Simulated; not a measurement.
# O12Co2Re2Sr4, PBE +U: a self-consistent calculation at fixed positions

Program: an electronic-structure code (development build), plane waves with its own PAW datasets. The cell matches entry 4031263 of the Crystallography Open Database, at 0.987 times its volume per atom.

## Input

Lengths are in Å, energies in eV and positions fractional. Keys for the starting density, mixing and convergence are left out.

```yaml
crystal:
  lattice:
    - [-5.53919875, 5.53919875, 7.91743682]
    - [2.76959938, -2.76959938, 3.95871841]
    - [2.76959938, 2.76959938, -3.95871841]
  atoms:
    - { symbol: O, position: [0.1141, 0.2897, 0.5179] }
    - { symbol: O, position: [0.6141, 0.2897, 0.5179] }
    - { symbol: O, position: [0.14485, 0.7718, 0.0615] }
    - { symbol: O, position: [0.64485, 0.7718, 0.0615] }
    - { symbol: O, position: [0.3859, 0.7103, 0.4821] }
    - { symbol: O, position: [0.8859, 0.7103, 0.4821] }
    - { symbol: O, position: [0.35515, 0.2282, 0.9385] }
    - { symbol: O, position: [0.85515, 0.2282, 0.9385] }
    - { symbol: Co, position: [0.0, 0.0, 0.0], spin: 3.0 }
    - { symbol: Co, position: [0.5, 0.0, 0.0], spin: 3.0 }
    - { symbol: Re, position: [0.25, 0.5, 0.0], spin: 2.0 }
    - { symbol: Re, position: [0.75, 0.5, 0.0], spin: 2.0 }
    - { symbol: Sr, position: [0.375, 0.25, 0.5] }
    - { symbol: Sr, position: [0.875, 0.25, 0.5] }
    - { symbol: Sr, position: [0.125, 0.75, 0.5] }
    - { symbol: Sr, position: [0.625, 0.75, 0.5] }
    - { symbol: O, position: [0.12875, 0.2575, 0.0] }
    - { symbol: O, position: [0.62875, 0.2575, 0.0] }
    - { symbol: O, position: [0.37125, 0.7425, 0.0] }
    - { symbol: O, position: [0.87125, 0.7425, 0.0] }
kpoints:
  mp_grid: { grid: [2, 4, 5], shift: [0.5, 0.0, 0.0] }
magnetization:
  spin_polarized: true
scf:
  occupations: { method: gaussian, width: 0.0255 }
hamiltonian:
  pseudopotentials: { kind: paw }
  xc: pbe
  hubbard:
    projectors: all-electron-ortho-atomic
    sites:
      - { species: Co, l: d, u: 4.99, j: 0.87 }
      - { species: Re, l: d, u: 3.34, j: 0.61 }
basis:
  ecutwfc: 420
```

## Result

- Free energy: -52977.6942 eV per cell, -2648.8847 eV per atom (its zero depends on the PAW datasets)
- Energy extrapolated to zero smearing: -52977.6942 eV per cell
- Valence electrons: 176
- k-points at the start of the run: 20
- Spin: collinear
- Total spin moment of the cell: about 4.0 μB

Electrons near each atom are the smooth valence density's integral over a sphere (radii in Å: O 0.95, Co 1.39, Re 1.40, Sr 1.40). The spheres may overlap, only waves up to 11 Å⁻¹ are summed, and the values aren't ionic charges. The spin moments are the program's own, from other spheres that don't overlap.

| Atom | Electrons | Spin moment, μB |
|---|---|---|
| O 1 | 5.77 | 0.01 |
| O 2 | 5.77 | 0.01 |
| O 3 | 5.77 | 0.01 |
| O 4 | 5.77 | 0.01 |
| O 5 | 5.77 | 0.01 |
| O 6 | 5.77 | 0.01 |
| O 7 | 5.77 | 0.01 |
| O 8 | 5.77 | 0.01 |
| Co 9 | 16.75 | 2.55 |
| Co 10 | 16.75 | 2.55 |
| Re 11 | 14.82 | -0.41 |
| Re 12 | 14.82 | -0.41 |
| Sr 13 | 8.06 | -0.01 |
| Sr 14 | 8.06 | -0.01 |
| Sr 15 | 8.06 | -0.01 |
| Sr 16 | 8.06 | -0.01 |
| O 17 | 5.76 | 0.01 |
| O 18 | 5.76 | 0.01 |
| O 19 | 5.76 | 0.01 |
| O 20 | 5.76 | 0.01 |

Long-wave Fourier components of the smooth valence density, as its integral over the cell times exp(-iG·r), in electrons:

| h k l | d, Å | Re | Im |
|---|---|---|---|
| 0 1 0 | 4.539 | 3.69 | 0.00 |
| 2 0 -1 | 4.539 | 3.74 | 0.00 |
| 0 1 -1 | 4.539 | 3.69 | 0.00 |
| 2 0 0 | 4.539 | 3.68 | 0.00 |
| 2 1 -1 | 3.959 | 44.3 | 0.00 |
| 0 0 1 | 3.917 | 42.7 | 0.00 |
| 2 -1 0 | 3.917 | 42.7 | 0.00 |
| 2 1 0 | 2.784 | 37.3 | 0.00 |
| 2 1 -2 | 2.784 | 37.2 | 0.00 |
| 0 2 -1 | 2.784 | 37.3 | 0.00 |
| 4 0 -1 | 2.784 | 37.2 | 0.00 |
| 2 -1 -1 | 2.770 | 40.9 | 0.00 |
| 2 -1 1 | 2.770 | 41.0 | 0.00 |
| 2 2 -1 | 2.382 | 10.1 | 0.00 |

This state isn't known to be the ground state.
